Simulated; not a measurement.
# Cu2ZnSnS4, HSE06: a self-consistent calculation at fixed positions

Program: an electronic-structure code (development build), plane waves with its own PAW datasets. The cell matches entry 4328658 of the Crystallography Open Database, at 1.049 times its volume per atom.

## Input

Lengths are in Å, energies in eV and positions fractional. Keys for the starting density, mixing and convergence are left out.

```yaml
crystal:
  lattice:
    - [0.0, 5.521516, 0.0]
    - [5.521516, 0.0, 0.0]
    - [2.760758, 2.760758, -5.511965]
  atoms:
    - { symbol: Cu, position: [0.0, 0.0, 0.0] }
    - { symbol: Cu, position: [0.75, 0.25, 0.5] }
    - { symbol: Zn, position: [0.25, 0.75, 0.5] }
    - { symbol: Sn, position: [0.5, 0.5, 0.0] }
    - { symbol: S, position: [0.37161, 0.88441, 0.74358] }
    - { symbol: S, position: [0.11559, 0.11519, 0.25642] }
    - { symbol: S, position: [0.88481, 0.37201, 0.74358] }
    - { symbol: S, position: [0.62799, 0.62839, 0.25642] }
kpoints:
  mp_grid: { grid: [2, 2, 2], shift: [0, 0, 0] }
magnetization:
  spin_polarized: false
scf:
  occupations: { method: fermi_dirac }
hamiltonian:
  pseudopotentials: { kind: paw }
  xc: hse06
basis:
  ecutwfc: 420
```

## Result

The hybrid ran on the mesh above. Its free energy and density were then corrected to a 4×4×3 mesh, by adding the change that a PBE run showed between the two meshes.

- Free energy: -26210.4174 eV per cell, -3276.3022 eV per atom (its zero depends on the PAW datasets)
- Valence electrons: 88
- k-points at the start of the run: 4
- Spin: not polarised

Electrons near each atom are the smooth valence density's integral over a sphere (radii in Å: Cu 1.40, Zn 1.40, Sn 1.40, S 1.32). The spheres may overlap, only waves up to 11 Å⁻¹ are summed, and the values aren't ionic charges.

| Atom | Electrons |
|---|---|
| Cu 1 | 18.60 |
| Cu 2 | 18.60 |
| Zn 3 | 11.35 |
| Sn 4 | 12.26 |
| S 5 | 5.42 |
| S 6 | 5.42 |
| S 7 | 5.42 |
| S 8 | 5.42 |

Long-wave Fourier components of the smooth valence density, as its integral over the cell times exp(-iG·r), in electrons:

| h k l | d, Å | Re | Im |
|---|---|---|---|
| 0 0 1 | 5.512 | 0.15 | 0.00 |
| 0 1 0 | 4.937 | 6.64 | -6.82 |
| 0 1 1 | 4.937 | 6.64 | 6.82 |
| 1 0 0 | 4.937 | 6.64 | 6.82 |
| 1 0 1 | 4.937 | 6.64 | -6.82 |
| 1 1 1 | 3.904 | 0.18 | 0.00 |
| 1 -1 0 | 3.904 | 0.18 | 0.00 |
| 1 1 0 | 3.186 | 47.2 | -11.6 |
| 1 1 2 | 3.186 | 47.2 | 11.6 |
| 1 -1 1 | 3.186 | 47.2 | -11.6 |
| 1 -1 -1 | 3.186 | 47.2 | 11.6 |
| 0 1 2 | 3.059 | 6.35 | -6.30 |
| 0 1 -1 | 3.059 | 6.35 | 6.30 |
| 1 0 2 | 3.059 | 6.35 | 6.30 |

This state isn't known to be the ground state.
